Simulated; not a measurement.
# AgZr2Au3, PBE: a self-consistent calculation at fixed positions

Program: an electronic-structure code (development build), plane waves with its own PAW datasets. The cell is a known structure type with other elements put in, at an estimated volume. It was generated, and needn't be a real material.

## Input

Lengths are in Å, energies in eV and positions fractional. Keys for the starting density, mixing and convergence are left out.

```yaml
crystal:
  lattice:
    - [3.649968, 0.0, 0.0]
    - [0.0, 3.649968, 0.0]
    - [0.0, 0.0, 8.05607]
  atoms:
    - { symbol: Ag, position: [0.0, 0.0, 0.0] }
    - { symbol: Zr, position: [0.0, 0.5, 0.7365] }
    - { symbol: Zr, position: [0.5, 0.0, 0.2635] }
    - { symbol: Au, position: [0.5, 0.5, 0.0] }
    - { symbol: Au, position: [0.0, 0.5, 0.3835] }
    - { symbol: Au, position: [0.5, 0.0, 0.6165] }
kpoints:
  mp_grid: { grid: [5, 5, 3], shift: [0.0, 0.0, 0.0] }
magnetization:
  spin_polarized: false
scf:
  occupations: { method: cold, width: 0.0281 }
  lower_state_search: "off"
hamiltonian:
  pseudopotentials: { kind: paw }
  xc: pbe
basis:
  ecutwfc: 420
```

## Result

- Free energy: -55406.2055 eV per cell, -9234.3676 eV per atom (its zero depends on the PAW datasets)
- Energy extrapolated to zero smearing: -55406.2055 eV per cell
- Valence electrons: 100
- k-points at the start of the run: 12
- Spin: not polarised

Electrons near each atom are the smooth valence density's integral over a sphere (radii in Å: Ag 1.40, Zr 1.40, Au 1.40). The spheres may overlap, only waves up to 11 Å⁻¹ are summed, and the values aren't ionic charges.

| Atom | Electrons |
|---|---|
| Ag 1 | 18.57 |
| Zr 2 | 10.19 |
| Zr 3 | 10.19 |
| Au 4 | 18.23 |
| Au 5 | 18.04 |
| Au 6 | 18.04 |

Long-wave Fourier components of the smooth valence density, as its integral over the cell times exp(-iG·r), in electrons:

| h k l | d, Å | Re | Im |
|---|---|---|---|
| 0 0 1 | 8.056 | 7.38 | 0.00 |
| 0 0 2 | 4.028 | 16.8 | 0.00 |
| 0 1 0 | 3.650 | 0.70 | 0.00 |
| 1 0 0 | 3.650 | 0.70 | 0.00 |
| 0 1 1 | 3.325 | 0.78 | 3.90 |
| 0 1 -1 | 3.325 | 0.78 | -3.90 |
| 1 0 1 | 3.325 | 0.78 | -3.90 |
| 1 0 -1 | 3.325 | 0.78 | 3.90 |
| 0 1 2 | 2.705 | 1.03 | -19.3 |
| 0 1 -2 | 2.705 | 1.03 | 19.3 |
| 1 0 2 | 2.705 | 1.03 | 19.3 |
| 1 0 -2 | 2.705 | 1.03 | -19.3 |
| 0 0 3 | 2.685 | 36.9 | 0.00 |
| 1 1 0 | 2.581 | -8.57 | 0.00 |

This state isn't known to be the ground state.
